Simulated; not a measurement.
# Ba2RuMoO6, a composed functional: a self-consistent calculation at fixed positions

Program: an electronic-structure code (development build), plane waves with its own PAW datasets. The cell is a known structure type with other elements put in, then strained and with its atoms displaced. It was generated, and needn't be a real material.

## Input

Lengths are in Å, energies in eV and positions fractional. Keys for the starting density, mixing and convergence are left out.

```yaml
crystal:
  lattice:
    - [-0.09145, 4.149877, 4.039703]
    - [4.045904, -0.032238, 3.980491]
    - [4.045637, 4.090397, -0.031971]
  atoms:
    - { symbol: Ba, position: [0.272733, 0.233849, 0.240299] }
    - { symbol: Ba, position: [0.741963, 0.757034, 0.758049] }
    - { symbol: Ru, position: [0.49022, 0.532265, 0.466867] }
    - { symbol: Mo, position: [0.00641, 0.992969, 0.010281] }
    - { symbol: O, position: [0.791085, 0.22084, 0.220774] }
    - { symbol: O, position: [0.255652, 0.749115, 0.265476] }
    - { symbol: O, position: [0.246362, 0.747602, 0.746878] }
    - { symbol: O, position: [0.775171, 0.17777, 0.786293] }
    - { symbol: O, position: [0.260644, 0.240311, 0.722352] }
    - { symbol: O, position: [0.753898, 0.741637, 0.261752] }
kpoints:
  mp_grid: { grid: [4, 4, 4], shift: [0.5, 0.5, 0.5] }
magnetization:
  spin_polarized: false
scf:
  occupations: { method: fermi_dirac }
  lower_state_search: "off"
hamiltonian:
  pseudopotentials: { kind: paw }
  xc: { exchange: { b88: 0.61, slater: 0.39 }, correlation: lda }
basis:
  ecutwfc: 420
```

## Result

- Free energy: -26110.1128 eV per cell, -2611.0113 eV per atom (its zero depends on the PAW datasets)
- Energy extrapolated to zero smearing: -26110.0894 eV per cell
- Valence electrons: 86
- k-points at the start of the run: 32
- Spin: not polarised

Electrons near each atom are the smooth valence density's integral over a sphere (radii in Å: Ba 1.40, Ru 1.40, Mo 1.40, O 0.95). The spheres may overlap, only waves up to 11 Å⁻¹ are summed, and the values aren't ionic charges.

| Atom | Electrons |
|---|---|
| Ba 1 | 7.42 |
| Ba 2 | 7.43 |
| Ru 3 | 15.68 |
| Mo 4 | 13.50 |
| O 5 | 5.78 |
| O 6 | 5.80 |
| O 7 | 5.69 |
| O 8 | 5.72 |
| O 9 | 5.69 |
| O 10 | 5.75 |

Long-wave Fourier components of the smooth valence density, as its integral over the cell times exp(-iG·r), in electrons:

| h k l | d, Å | Re | Im |
|---|---|---|---|
| 1 0 0 | 4.796 | -1.44 | -1.42 |
| 0 0 1 | 4.706 | -1.00 | -3.26 |
| 0 1 0 | 4.703 | 2.28 | 3.67 |
| 1 1 1 | 4.655 | -2.20 | -1.27 |
| 1 0 1 | 4.135 | 21.1 | 5.15 |
| 0 1 1 | 4.090 | 21.3 | -0.74 |
| 1 1 0 | 4.025 | 20.7 | -0.37 |
| 1 -1 0 | 2.941 | 15.3 | 5.09 |
| 1 0 -1 | 2.901 | 14.6 | 1.79 |
| 2 1 1 | 2.894 | 14.0 | 0.77 |
| 1 1 2 | 2.876 | 13.6 | 2.59 |
| 0 1 -1 | 2.875 | 14.2 | -6.07 |
| 1 2 1 | 2.837 | 13.3 | -2.20 |
| 2 0 1 | 2.510 | -0.12 | -3.28 |

This state isn't known to be the ground state.
